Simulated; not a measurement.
# I2ClH2, a composed functional: a self-consistent calculation at fixed positions

Program: an electronic-structure code (development build), plane waves with its own PAW datasets. The cell is a known structure type with other elements put in, then strained and with its atoms displaced. It was generated, and needn't be a real material.

## Input

Lengths are in Å, energies in eV and positions fractional. Keys for the starting density, mixing and convergence are left out.

```yaml
crystal:
  lattice:
    - [-3.766856, 0.061855, 2.440606]
    - [3.824878, -0.075599, 2.530297]
    - [-0.092817, 6.975098, 2.466621]
  atoms:
    - { symbol: I, position: [0.105416, 0.107378, 0.275113] }
    - { symbol: I, position: [0.376168, 0.37743, 0.729859] }
    - { symbol: Cl, position: [0.998023, 0.000425, 0.999308] }
    - { symbol: H, position: [0.766291, 0.990578, 0.000779] }
    - { symbol: H, position: [0.985839, 0.761353, 0.998232] }
kpoints:
  mp_grid: { grid: [5, 5, 3], shift: [0.5, 0.5, 0.0] }
magnetization:
  spin_polarized: false
scf:
  occupations: { method: cold, width: 0.1147 }
  lower_state_search: "off"
hamiltonian:
  pseudopotentials: { kind: paw }
  xc: { exchange: rpw86, correlation: lyp }
basis:
  ecutwfc: 420
```

## Result

- Free energy: -16238.7676 eV per cell, -3247.7535 eV per atom (its zero depends on the PAW datasets)
- Energy extrapolated to zero smearing: -16238.7650 eV per cell
- Valence electrons: 43
- k-points at the start of the run: 38
- Spin: not polarised

Electrons near each atom are the smooth valence density's integral over a sphere (radii in Å: I 1.40, Cl 1.28, H 0.66). The spheres may overlap, only waves up to 11 Å⁻¹ are summed, and the values aren't ionic charges.

| Atom | Electrons |
|---|---|
| I 1 | 15.22 |
| I 2 | 15.24 |
| Cl 3 | 7.43 |
| H 4 | 1.22 |
| H 5 | 1.10 |

Long-wave Fourier components of the smooth valence density, as its integral over the cell times exp(-iG·r), in electrons:

| h k l | d, Å | Re | Im |
|---|---|---|---|
| 0 0 1 | 6.979 | 3.24 | 0.08 |
| 0 1 0 | 4.051 | 6.07 | -15.8 |
| 0 1 1 | 3.998 | 5.74 | -15.3 |
| 1 0 1 | 3.962 | 5.88 | -15.2 |
| 1 0 0 | 3.929 | 6.13 | -15.4 |
| 1 -1 0 | 3.793 | 28.8 | 0.32 |
| 0 0 2 | 3.489 | -16.7 | 0.73 |
| 1 -1 1 | 3.384 | 1.17 | 0.10 |
| 1 -1 -1 | 3.284 | 1.02 | -0.04 |
| 0 1 -1 | 3.156 | 3.06 | 18.2 |
| 1 0 2 | 3.105 | 3.64 | 18.3 |
| 0 1 2 | 3.082 | 3.77 | 18.1 |
| 1 0 -1 | 3.059 | 2.79 | 17.8 |
| 1 -1 2 | 2.615 | -14.0 | 0.45 |

This state isn't known to be the ground state.
